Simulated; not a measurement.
# Bi2O9SrTa2, a composed functional: a self-consistent calculation at fixed positions

Program: an electronic-structure code (development build), plane waves with its own PAW datasets. The cell is disordered. It was generated, and needn't be a real material.

## Input

Lengths are in Å, energies in eV and positions fractional. Keys for the starting density, mixing and convergence are left out.

```yaml
crystal:
  lattice:
    - [6.980768, -0.246254, 0.750052]
    - [1.129764, 6.757008, 0.329142]
    - [0.765212, 0.598758, 4.740034]
  atoms:
    - { symbol: Bi, position: [0.217976, 0.997426, 0.379287] }
    - { symbol: Bi, position: [0.990098, 0.126075, 0.926703] }
    - { symbol: O, position: [0.387799, 0.938616, 0.896179] }
    - { symbol: O, position: [0.942078, 0.239466, 0.409665] }
    - { symbol: O, position: [0.930382, 0.607221, 0.832532] }
    - { symbol: Sr, position: [0.122098, 0.583527, 0.262971] }
    - { symbol: O, position: [0.692048, 0.657444, 0.716093] }
    - { symbol: O, position: [0.828463, 0.410093, 0.671802] }
    - { symbol: O, position: [0.497128, 0.057135, 0.524319] }
    - { symbol: O, position: [0.826524, 0.886242, 0.558251] }
    - { symbol: O, position: [0.708524, 0.193953, 0.346194] }
    - { symbol: O, position: [0.761978, 0.453752, 0.310465] }
    - { symbol: Ta, position: [0.504819, 0.281627, 0.947788] }
    - { symbol: Ta, position: [0.668224, 0.823225, 0.15919] }
kpoints:
  mp_grid: { grid: [3, 3, 4], shift: [0.5, 0.5, 0.0] }
magnetization:
  spin_polarized: false
scf:
  occupations: { method: fermi_dirac }
  lower_state_search: "off"
hamiltonian:
  pseudopotentials: { kind: paw }
  xc:
    exchange: { pbe: { weight: 1.0, kappa: 1.194, mu: 0.1743 } }
    correlation: { pbe: { weight: 1.0, beta: 0.0696 } }
basis:
  ecutwfc: 420
```

## Result

- Free energy: -52953.6909 eV per cell, -3782.4065 eV per atom (its zero depends on the PAW datasets)
- Energy extrapolated to zero smearing: -52953.4949 eV per cell
- Valence electrons: 120
- k-points at the start of the run: 19
- Spin: not polarised

Electrons near each atom are the smooth valence density's integral over a sphere (radii in Å: Bi 1.40, O 0.95, Sr 1.40, Ta 1.40). The spheres may overlap, only waves up to 11 Å⁻¹ are summed, and the values aren't ionic charges.

| Atom | Electrons |
|---|---|
| Bi 1 | 12.90 |
| Bi 2 | 12.76 |
| O 3 | 5.43 |
| O 4 | 5.51 |
| O 5 | 5.39 |
| Sr 6 | 8.03 |
| O 7 | 5.33 |
| O 8 | 5.41 |
| O 9 | 5.41 |
| O 10 | 5.36 |
| O 11 | 5.37 |
| O 12 | 5.38 |
| Ta 13 | 10.61 |
| Ta 14 | 10.53 |

Long-wave Fourier components of the smooth valence density, as the integral over the cell of the density times exp(-iG·r), in electrons:

| h k l | d, Å | Re | Im |
|---|---|---|---|
| 1 0 0 | 6.762 | 7.70 | 19.4 |
| 0 1 0 | 6.701 | 17.0 | -9.17 |
| 1 1 0 | 4.986 | -7.53 | -16.2 |
| 0 0 1 | 4.609 | -0.99 | -6.13 |
| 1 -1 0 | 4.561 | -5.94 | -11.8 |
| 1 0 1 | 4.316 | -11.3 | -2.56 |
| 0 1 1 | 4.135 | -2.54 | -5.46 |
| 1 1 1 | 4.043 | 2.34 | 2.80 |
| 0 1 -1 | 3.531 | -3.27 | 3.22 |
| 1 0 -1 | 3.446 | 0.37 | -2.85 |
| 2 0 0 | 3.381 | -0.94 | 0.27 |
| 0 2 0 | 3.350 | 4.84 | -5.42 |
| 1 -1 1 | 3.320 | 13.8 | 10.9 |
| 1 -1 -1 | 3.170 | 2.96 | -2.23 |

This state isn't known to be the ground state.
